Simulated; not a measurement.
# Pd2Rb4Br12, r2SCAN: a self-consistent calculation at fixed positions

Program: an electronic-structure code (development build), plane waves with its own PAW datasets. The cell is a slab in vacuum. It was generated, and needn't be a real material.

## Input

Lengths are in Å, energies in eV and positions fractional. Keys for the starting density, mixing and convergence are left out.

```yaml
crystal:
  lattice:
    - [7.176366, 0.0, 0.0]
    - [3.514851, -6.194986, 0.0]
    - [0.0, 0.0, 25.98487471]
  atoms:
    - { symbol: Pd, position: [0.178175, 0.156565, 0.38701514] }
    - { symbol: Pd, position: [0.507714, 0.505473, 0.61490375] }
    - { symbol: Rb, position: [0.497553, 0.487826, 0.44390762] }
    - { symbol: Rb, position: [0.890864, 0.819076, 0.67245726] }
    - { symbol: Rb, position: [0.840094, 0.828777, 0.32854683] }
    - { symbol: Rb, position: [0.172271, 0.162232, 0.56560791] }
    - { symbol: Br, position: [0.00449, 0.512433, 0.44230079] }
    - { symbol: Br, position: [0.363809, 0.803503, 0.67161106] }
    - { symbol: Br, position: [0.331721, 0.321794, 0.32926908] }
    - { symbol: Br, position: [0.68407, 0.656807, 0.56164102] }
    - { symbol: Br, position: [0.345573, 0.829482, 0.33283021] }
    - { symbol: Br, position: [0.667398, 0.178036, 0.56001501] }
    - { symbol: Br, position: [0.002699, 0.009899, 0.44399098] }
    - { symbol: Br, position: [0.347667, 0.325069, 0.66735275] }
    - { symbol: Br, position: [0.485702, 0.009705, 0.44340226] }
    - { symbol: Br, position: [0.85716, 0.305187, 0.67288663] }
    - { symbol: Br, position: [0.83817, 0.318141, 0.32711337] }
    - { symbol: Br, position: [0.139791, 0.683683, 0.56136436] }
kpoints:
  mp_grid: { grid: [3, 3, 1], shift: [0.0, 0.5, 0.0] }
magnetization:
  spin_polarized: false
scf:
  occupations: { method: fermi_dirac }
  lower_state_search: "off"
hamiltonian:
  pseudopotentials: { kind: paw }
  xc: r2scan
efield:
  axis: 3
  dipole_correction: true
basis:
  ecutwfc: 500
```

## Result

- Free energy: -60617.0850 eV per cell, -3367.6158 eV per atom (its zero depends on the PAW datasets)
- Energy extrapolated to zero smearing: -60617.0545 eV per cell
- Valence electrons: 156
- k-points at the start of the run: 5
- Spin: not polarised

Electrons near each atom are the smooth valence density's integral over a sphere (radii in Å: Pd 1.40, Rb 1.40, Br 1.40). The spheres may overlap, only waves up to 11 Å⁻¹ are summed, and the values aren't ionic charges.

| Atom | Electrons |
|---|---|
| Pd 1 | 17.27 |
| Pd 2 | 17.28 |
| Rb 3 | 7.45 |
| Rb 4 | 7.46 |
| Rb 5 | 7.45 |
| Rb 6 | 7.46 |
| Br 7 | 6.03 |
| Br 8 | 6.15 |
| Br 9 | 6.08 |
| Br 10 | 6.09 |
| Br 11 | 6.07 |
| Br 12 | 6.09 |
| Br 13 | 6.08 |
| Br 14 | 6.08 |
| Br 15 | 6.10 |
| Br 16 | 6.02 |
| Br 17 | 6.03 |
| Br 18 | 6.02 |

Long-wave Fourier components of the smooth valence density, as its integral over the cell times exp(-iG·r), in electrons:

| h k l | d, Å | Re | Im |
|---|---|---|---|
| 0 0 1 | 25.985 | -110 | 1.21 |
| 0 0 2 | 12.992 | 15.6 | -1.47 |
| 0 0 3 | 8.662 | 48.8 | 0.65 |
| 0 0 4 | 6.496 | -47.4 | 0.65 |
| 1 0 0 | 6.242 | -5.73 | -13.9 |
| 0 1 0 | 6.195 | -6.27 | -12.6 |
| 1 1 0 | 6.178 | 8.77 | -12.5 |
| 1 0 1 | 6.069 | -3.52 | -1.43 |
| 1 0 -1 | 6.069 | 13.9 | 24.0 |
| 0 1 1 | 6.026 | -4.09 | -5.69 |
| 0 1 -1 | 6.026 | 14.4 | 26.4 |
| 1 1 1 | 6.010 | -14.5 | 27.1 |
| 1 1 -1 | 6.010 | 1.60 | -6.76 |
| 1 0 2 | 5.626 | 10.7 | 14.9 |

This state isn't known to be the ground state.
